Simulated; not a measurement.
# Rb2Al10Pb4, r2SCAN: a self-consistent calculation at fixed positions

Program: an electronic-structure code (development build), plane waves with its own PAW datasets. The cell is a known structure type with other elements put in, then strained and with its atoms displaced. It was generated, and needn't be a real material.

## Input

Lengths are in Å, energies in eV and positions fractional. Keys for the starting density, mixing and convergence are left out.

```yaml
crystal:
  lattice:
    - [0.014892, 7.390927, -0.005375]
    - [7.667256, 0.014892, 0.068126]
    - [3.782345, 3.707543, -6.262859]
  atoms:
    - { symbol: Rb, position: [0.205878, 0.239241, 0.508944] }
    - { symbol: Rb, position: [0.714268, 0.745612, 0.546078] }
    - { symbol: Al, position: [0.999034, 0.021492, 0.982608] }
    - { symbol: Al, position: [0.463931, 0.44798, 0.033922] }
    - { symbol: Pb, position: [0.685908, 0.151906, 0.967648] }
    - { symbol: Pb, position: [0.173728, 0.346013, 0.978919] }
    - { symbol: Pb, position: [0.322641, 0.850779, 0.023668] }
    - { symbol: Pb, position: [0.863458, 0.596656, 0.04024] }
    - { symbol: Al, position: [0.072954, 0.58026, 0.23196] }
    - { symbol: Al, position: [0.484295, 0.689886, 0.350154] }
    - { symbol: Al, position: [0.766801, 0.144016, 0.259892] }
    - { symbol: Al, position: [0.207135, 0.999901, 0.290481] }
    - { symbol: Al, position: [0.466809, 0.290891, 0.732701] }
    - { symbol: Al, position: [0.99559, 0.50187, 0.683109] }
    - { symbol: Al, position: [0.795852, 0.949192, 0.761105] }
    - { symbol: Al, position: [0.278297, 0.814347, 0.700051] }
kpoints:
  mp_grid: { grid: [3, 3, 3], shift: [0.5, 0.5, 0.0] }
magnetization:
  spin_polarized: false
scf:
  occupations: { method: fermi_dirac }
  lower_state_search: "off"
hamiltonian:
  pseudopotentials: { kind: paw }
  xc: r2scan
basis:
  ecutwfc: 500
```

## Result

- Free energy: -59626.7224 eV per cell, -3726.6701 eV per atom (its zero depends on the PAW datasets)
- Energy extrapolated to zero smearing: -59626.6068 eV per cell
- Valence electrons: 104
- k-points at the start of the run: 14
- Spin: not polarised

Electrons near each atom are the smooth valence density's integral over a sphere (radii in Å: Rb 1.40, Al 1.40, Pb 1.40). The spheres may overlap, only waves up to 11 Å⁻¹ are summed, and the values aren't ionic charges.

| Atom | Electrons |
|---|---|
| Rb 1 | 7.67 |
| Rb 2 | 7.68 |
| Al 3 | 2.17 |
| Al 4 | 2.00 |
| Pb 5 | 12.38 |
| Pb 6 | 12.46 |
| Pb 7 | 12.49 |
| Pb 8 | 12.23 |
| Al 9 | 2.49 |
| Al 10 | 1.77 |
| Al 11 | 2.02 |
| Al 12 | 1.91 |
| Al 13 | 2.07 |
| Al 14 | 1.89 |
| Al 15 | 1.95 |
| Al 16 | 1.86 |

Long-wave Fourier components of the smooth valence density, as its integral over the cell times exp(-iG·r), in electrons:

| h k l | d, Å | Re | Im |
|---|---|---|---|
| 0 1 0 | 6.601 | -1.23 | -2.26 |
| 0 1 1 | 6.495 | 2.84 | -3.11 |
| 1 0 1 | 6.378 | 1.18 | -2.61 |
| 1 0 0 | 6.369 | 4.65 | -3.11 |
| 0 0 1 | 6.293 | 33.3 | 1.67 |
| 1 1 1 | 5.331 | -1.93 | 2.02 |
| 1 -1 0 | 5.310 | -4.92 | 2.49 |
| 1 1 0 | 4.091 | -16.9 | -3.14 |
| 1 -1 1 | 4.086 | -26.8 | -0.16 |
| 1 1 2 | 4.045 | -23.5 | 1.02 |
| 1 -1 -1 | 4.031 | -19.3 | -5.50 |
| 0 2 1 | 3.833 | 2.16 | -2.05 |
| 0 1 -1 | 3.709 | -5.62 | -4.72 |
| 2 0 1 | 3.695 | -3.57 | 5.22 |

This state isn't known to be the ground state.
